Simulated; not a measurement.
# Na4O8Ga4, r2SCAN: a self-consistent calculation at fixed positions

Program: an electronic-structure code (development build), plane waves with its own PAW datasets. The cell matches entry 1535667 of the Crystallography Open Database, at 0.977 times its volume per atom.

## Input

Lengths are in Å, energies in eV and positions fractional. Keys for the starting density, mixing and convergence are left out.

```yaml
crystal:
  lattice:
    - [5.454755, 0.0, 0.0]
    - [0.0, 7.14932, 0.0]
    - [0.0, 0.0, 5.256328]
  atoms:
    - { symbol: Na, position: [0.5659, 0.8769, 0.0111] }
    - { symbol: Na, position: [0.4341, 0.1231, 0.5111] }
    - { symbol: Na, position: [0.9341, 0.3769, 0.5111] }
    - { symbol: Na, position: [0.0659, 0.6231, 0.0111] }
    - { symbol: O, position: [0.3847, 0.1649, 0.08] }
    - { symbol: O, position: [0.6153, 0.8351, 0.58] }
    - { symbol: O, position: [0.1153, 0.6649, 0.58] }
    - { symbol: O, position: [0.8847, 0.3351, 0.08] }
    - { symbol: O, position: [0.9636, 0.9136, 0.1584] }
    - { symbol: O, position: [0.0364, 0.0864, 0.6584] }
    - { symbol: O, position: [0.5364, 0.4136, 0.6584] }
    - { symbol: O, position: [0.4636, 0.5864, 0.1584] }
    - { symbol: Ga, position: [0.0633, 0.126, 0.0] }
    - { symbol: Ga, position: [0.9367, 0.874, 0.5] }
    - { symbol: Ga, position: [0.4367, 0.626, 0.5] }
    - { symbol: Ga, position: [0.5633, 0.374, 0.0] }
kpoints:
  mp_grid: { grid: [4, 3, 4], shift: [0.5, 0.5, 0.5] }
magnetization:
  spin_polarized: false
scf:
  occupations: { method: fermi_dirac }
  lower_state_search: "off"
hamiltonian:
  pseudopotentials: { kind: paw }
  xc: r2scan
total_charge: 2
basis:
  ecutwfc: 500
```

## Result

- Free energy: -25684.1619 eV per cell, -1605.2601 eV per atom (its zero depends on the PAW datasets)
- Energy extrapolated to zero smearing: -25683.9144 eV per cell
- Valence electrons: 134
- k-points at the start of the run: 8
- Spin: not polarised

Electrons near each atom are the smooth valence density's integral over a sphere (radii in Å: Na 1.40, O 0.95, Ga 1.40). The spheres may overlap, only waves up to 11 Å⁻¹ are summed, and the values aren't ionic charges.

| Atom | Electrons |
|---|---|
| Na 1 | 8.42 |
| Na 2 | 8.42 |
| Na 3 | 8.42 |
| Na 4 | 8.42 |
| O 5 | 5.71 |
| O 6 | 5.71 |
| O 7 | 5.71 |
| O 8 | 5.71 |
| O 9 | 5.71 |
| O 10 | 5.71 |
| O 11 | 5.71 |
| O 12 | 5.71 |
| Ga 13 | 13.46 |
| Ga 14 | 13.46 |
| Ga 15 | 13.46 |
| Ga 16 | 13.46 |

Long-wave Fourier components of the smooth valence density, as its integral over the cell times exp(-iG·r), in electrons:

| h k l | d, Å | Re | Im |
|---|---|---|---|
| 1 1 0 | 4.337 | 16.9 | 0.00 |
| 1 -1 0 | 4.337 | 16.9 | 0.00 |
| 0 1 1 | 4.235 | 1.86 | -18.6 |
| 0 1 -1 | 4.235 | -1.86 | -18.6 |
| 0 2 0 | 3.575 | -0.10 | 0.00 |
| 1 1 1 | 3.345 | 0.60 | -5.90 |
| 1 1 -1 | 3.345 | -0.60 | -5.90 |
| 1 -1 1 | 3.345 | 0.60 | -5.90 |
| 1 -1 -1 | 3.345 | -0.60 | -5.90 |
| 1 2 0 | 2.990 | -38.9 | 0.00 |
| 1 -2 0 | 2.990 | 38.9 | 0.00 |
| 2 0 0 | 2.727 | 58.6 | 0.00 |
| 0 0 2 | 2.628 | 60.5 | -32.6 |
| 1 2 1 | 2.599 | 15.3 | -36.5 |

This state isn't known to be the ground state.
